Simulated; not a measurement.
# Rb3Cl6Sc, r2SCAN: a self-consistent calculation at fixed positions

Program: an electronic-structure code (development build), plane waves with its own PAW datasets. The cell is a slab in vacuum. It was generated, and needn't be a real material.

## Input

Lengths are in Å, energies in eV and positions fractional. Keys for the starting density, mixing and convergence are left out.

```yaml
crystal:
  lattice:
    - [7.356976, 0.0, 0.0]
    - [3.770094, -6.351228, 0.0]
    - [0.0, 0.0, 14.390439]
  atoms:
    - { symbol: Rb, position: [0.465483, 0.572602, 0.368194] }
    - { symbol: Rb, position: [0.817878, 0.898869, 0.163136] }
    - { symbol: Rb, position: [0.518864, 0.547826, 0.053845] }
    - { symbol: Cl, position: [0.335075, 0.89817, 0.152157] }
    - { symbol: Cl, position: [0.042636, 0.03505, 0.355461] }
    - { symbol: Cl, position: [0.058576, 0.50391, 0.350831] }
    - { symbol: Cl, position: [0.32358, 0.355588, 0.161104] }
    - { symbol: Cl, position: [0.882424, 0.37059, 0.165933] }
    - { symbol: Cl, position: [0.47565, 0.038256, 0.369036] }
    - { symbol: Sc, position: [0.197561, 0.179413, 0.284015] }
kpoints:
  mp_grid: { grid: [3, 3, 1], shift: [0.0, 0.5, 0.0] }
magnetization:
  spin_polarized: false
scf:
  occupations: { method: fermi_dirac, width: 0.0945 }
  lower_state_search: "off"
hamiltonian:
  pseudopotentials: { kind: paw }
  xc: r2scan
basis:
  ecutwfc: 500
```

## Result

- Free energy: -18496.3040 eV per cell, -1849.6304 eV per atom (its zero depends on the PAW datasets)
- Energy extrapolated to zero smearing: -18496.3040 eV per cell
- Valence electrons: 80
- k-points at the start of the run: 5
- Spin: not polarised

Electrons near each atom are the smooth valence density's integral over a sphere (radii in Å: Rb 1.40, Cl 1.28, Sc 1.40). The spheres may overlap, only waves up to 11 Å⁻¹ are summed, and the values aren't ionic charges.

| Atom | Electrons |
|---|---|
| Rb 1 | 7.44 |
| Rb 2 | 7.43 |
| Rb 3 | 7.56 |
| Cl 4 | 6.30 |
| Cl 5 | 6.35 |
| Cl 6 | 6.31 |
| Cl 7 | 6.27 |
| Cl 8 | 6.27 |
| Cl 9 | 6.36 |
| Sc 10 | 10.11 |

Long-wave Fourier components of the smooth valence density, as its integral over the cell times exp(-iG·r), in electrons:

| h k l | d, Å | Re | Im |
|---|---|---|---|
| 0 0 1 | 14.390 | 2.52 | -60.3 |
| 0 0 2 | 7.195 | -19.0 | 1.08 |
| 1 1 0 | 6.406 | -3.18 | -10.9 |
| 0 1 0 | 6.351 | -0.92 | -7.24 |
| 1 0 0 | 6.326 | -3.85 | -14.4 |
| 1 1 1 | 5.852 | -2.80 | 6.43 |
| 1 1 -1 | 5.852 | 13.1 | -7.24 |
| 0 1 1 | 5.811 | -13.6 | -0.22 |
| 0 1 -1 | 5.811 | 2.94 | 5.57 |
| 1 0 1 | 5.791 | -17.6 | 4.12 |
| 1 0 -1 | 5.791 | 7.68 | 7.58 |
| 0 0 3 | 4.797 | 5.13 | -12.7 |
| 1 1 2 | 4.785 | 13.8 | 0.02 |
| 1 1 -2 | 4.785 | 9.26 | 5.65 |

This state isn't known to be the ground state.
